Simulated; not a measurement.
# P2Cu2Hf2, a composed functional: a self-consistent calculation at fixed positions

Program: an electronic-structure code (development build), plane waves with its own PAW datasets. The cell is strained, with displaced atoms. It was generated, and needn't be a real material.

## Input

Lengths are in Å, energies in eV and positions fractional. Keys for the starting density, mixing and convergence are left out.

```yaml
crystal:
  lattice:
    - [5.766792, 3.329598, -0.029868]
    - [-1.982445, 3.433835, 0.022547]
    - [1.849678, 3.399398, 6.236791]
  atoms:
    - { symbol: P, position: [0.037904, 0.389252, 0.238176] }
    - { symbol: P, position: [0.536676, 0.875886, 0.229682] }
    - { symbol: Cu, position: [0.338291, 0.665914, 0.634825] }
    - { symbol: Cu, position: [0.870314, 0.165312, 0.625449] }
    - { symbol: Hf, position: [0.017092, 0.990544, 0.009653] }
    - { symbol: Hf, position: [0.516001, 0.476047, 0.033284] }
kpoints:
  mp_grid: { grid: [3, 5, 3], shift: [0.5, 0.5, 0.5] }
magnetization:
  spin_polarized: false
scf:
  occupations: { method: fermi_dirac }
  lower_state_search: "off"
hamiltonian:
  pseudopotentials: { kind: paw }
  xc: { exchange: { pbe: 0.23, b88: 0.77 }, correlation: pbe }
basis:
  ecutwfc: 420
```

## Result

- Free energy: -46275.5849 eV per cell, -7712.5975 eV per atom (its zero depends on the PAW datasets)
- Energy extrapolated to zero smearing: -46275.5418 eV per cell
- Valence electrons: 100
- k-points at the start of the run: 23
- Spin: not polarised

Electrons near each atom are the smooth valence density's integral over a sphere (radii in Å: P 1.39, Cu 1.40, Hf 1.40). The spheres may overlap, only waves up to 11 Å⁻¹ are summed, and the values aren't ionic charges.

| Atom | Electrons |
|---|---|
| P 1 | 4.53 |
| P 2 | 4.69 |
| Cu 3 | 18.06 |
| Cu 4 | 18.09 |
| Hf 5 | 23.69 |
| Hf 6 | 23.81 |

Long-wave Fourier components of the smooth valence density, as its integral over the cell times exp(-iG·r), in electrons:

| h k l | d, Å | Re | Im |
|---|---|---|---|
| 0 0 1 | 6.240 | 22.4 | 11.6 |
| 1 0 0 | 5.897 | 2.79 | -2.33 |
| 1 0 1 | 5.853 | 0.28 | 5.67 |
| 0 1 1 | 3.791 | -0.68 | 1.69 |
| 0 1 0 | 3.766 | 0.07 | -1.56 |
| 1 0 -1 | 3.542 | -4.01 | -3.63 |
| 1 0 2 | 3.514 | 1.13 | 4.49 |
| 1 1 1 | 3.407 | 16.2 | 23.6 |
| 1 -1 0 | 3.406 | 22.3 | 24.3 |
| 2 0 1 | 3.329 | 17.1 | -41.9 |
| 0 0 2 | 3.120 | 27.9 | -39.9 |
| 1 -1 -1 | 3.008 | 58.3 | -14.4 |
| 1 1 2 | 2.997 | 30.2 | -35.3 |
| 1 1 0 | 2.983 | 59.9 | -4.98 |

This state isn't known to be the ground state.
